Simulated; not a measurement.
# Yb4Ni4Si8B, PBE: a self-consistent calculation at fixed positions

Program: an electronic-structure code (development build), plane waves with its own PAW datasets. The cell is a crystal's, with a point defect. It was generated, and needn't be a real material.

## Input

Lengths are in Å, energies in eV and positions fractional. Keys for the starting density, mixing and convergence are left out.

```yaml
crystal:
  lattice:
    - [6.655075, 5.150852, -0.11497]
    - [2.212855, -5.144107, 0.064235]
    - [0.042846, 0.106157, -7.043847]
  atoms:
    - { symbol: Yb, position: [0.190317, 0.348753, 0.73827] }
    - { symbol: Yb, position: [0.732661, 0.833153, 0.759069] }
    - { symbol: Yb, position: [0.277433, 0.192405, 0.259517] }
    - { symbol: Yb, position: [0.774825, 0.673604, 0.220585] }
    - { symbol: Ni, position: [0.401138, 0.972618, 0.717677] }
    - { symbol: Ni, position: [0.835334, 0.41865, 0.766075] }
    - { symbol: Ni, position: [0.152847, 0.536938, 0.249844] }
    - { symbol: Ni, position: [0.634067, 0.052914, 0.24776] }
    - { symbol: Si, position: [0.080762, 0.771031, 0.956225] }
    - { symbol: Si, position: [0.56257, 0.244294, 0.948636] }
    - { symbol: Si, position: [0.398304, 0.717041, 0.442562] }
    - { symbol: Si, position: [0.914311, 0.240306, 0.442848] }
    - { symbol: Si, position: [0.43533, 0.746612, 0.047823] }
    - { symbol: Si, position: [0.912325, 0.24531, 0.061269] }
    - { symbol: Si, position: [0.105827, 0.779674, 0.564526] }
    - { symbol: Si, position: [0.56013, 0.273348, 0.605702] }
    - { symbol: B, position: [0.479809, 0.464652, 0.527213] }
kpoints:
  mp_grid: { grid: [3, 4, 3], shift: [0.5, 0.5, 0.0] }
magnetization:
  spin_polarized: false
scf:
  occupations: { method: fermi_dirac, width: 0.0121 }
  lower_state_search: "off"
hamiltonian:
  pseudopotentials: { kind: paw }
  xc: pbe
basis:
  ecutwfc: 420
```

## Result

- Free energy: -83781.4455 eV per cell, -4928.3203 eV per atom (its zero depends on the PAW datasets)
- Energy extrapolated to zero smearing: -83781.4419 eV per cell
- Valence electrons: 203
- k-points at the start of the run: 18
- Spin: not polarised

Electrons near each atom are the smooth valence density's integral over a sphere (radii in Å: Yb 1.40, Ni 1.38, Si 1.40, B 1.15). The spheres may overlap, only waves up to 11 Å⁻¹ are summed, and the values aren't ionic charges.

| Atom | Electrons |
|---|---|
| Yb 1 | 22.03 |
| Yb 2 | 22.04 |
| Yb 3 | 22.10 |
| Yb 4 | 22.00 |
| Ni 5 | 17.93 |
| Ni 6 | 17.62 |
| Ni 7 | 17.69 |
| Ni 8 | 17.55 |
| Si 9 | 3.00 |
| Si 10 | 3.27 |
| Si 11 | 3.64 |
| Si 12 | 3.06 |
| Si 13 | 3.06 |
| Si 14 | 3.14 |
| Si 15 | 3.08 |
| Si 16 | 4.47 |
| B 17 | 3.45 |

Long-wave Fourier components of the smooth valence density, as its integral over the cell times exp(-iG·r), in electrons:

| h k l | d, Å | Re | Im |
|---|---|---|---|
| 1 0 0 | 8.147 | -4.83 | 3.63 |
| 0 0 1 | 7.041 | -1.08 | 1.08 |
| 0 1 0 | 5.422 | -4.84 | -7.41 |
| 1 0 1 | 5.388 | -1.74 | 13.5 |
| 1 0 -1 | 5.269 | 12.7 | 11.3 |
| 1 -1 0 | 5.144 | 1.17 | 9.78 |
| 0 1 -1 | 4.331 | -4.02 | 3.31 |
| 0 1 1 | 4.262 | -0.60 | 7.48 |
| 1 -1 1 | 4.214 | -9.81 | -8.83 |
| 1 -1 -1 | 4.096 | 11.4 | 5.76 |
| 2 0 0 | 4.074 | -67.6 | -5.51 |
| 1 1 0 | 4.070 | -84.5 | 5.62 |
| 2 -1 0 | 3.735 | 15.8 | 7.73 |
| 2 0 1 | 3.561 | -27.9 | 7.02 |

This state isn't known to be the ground state.
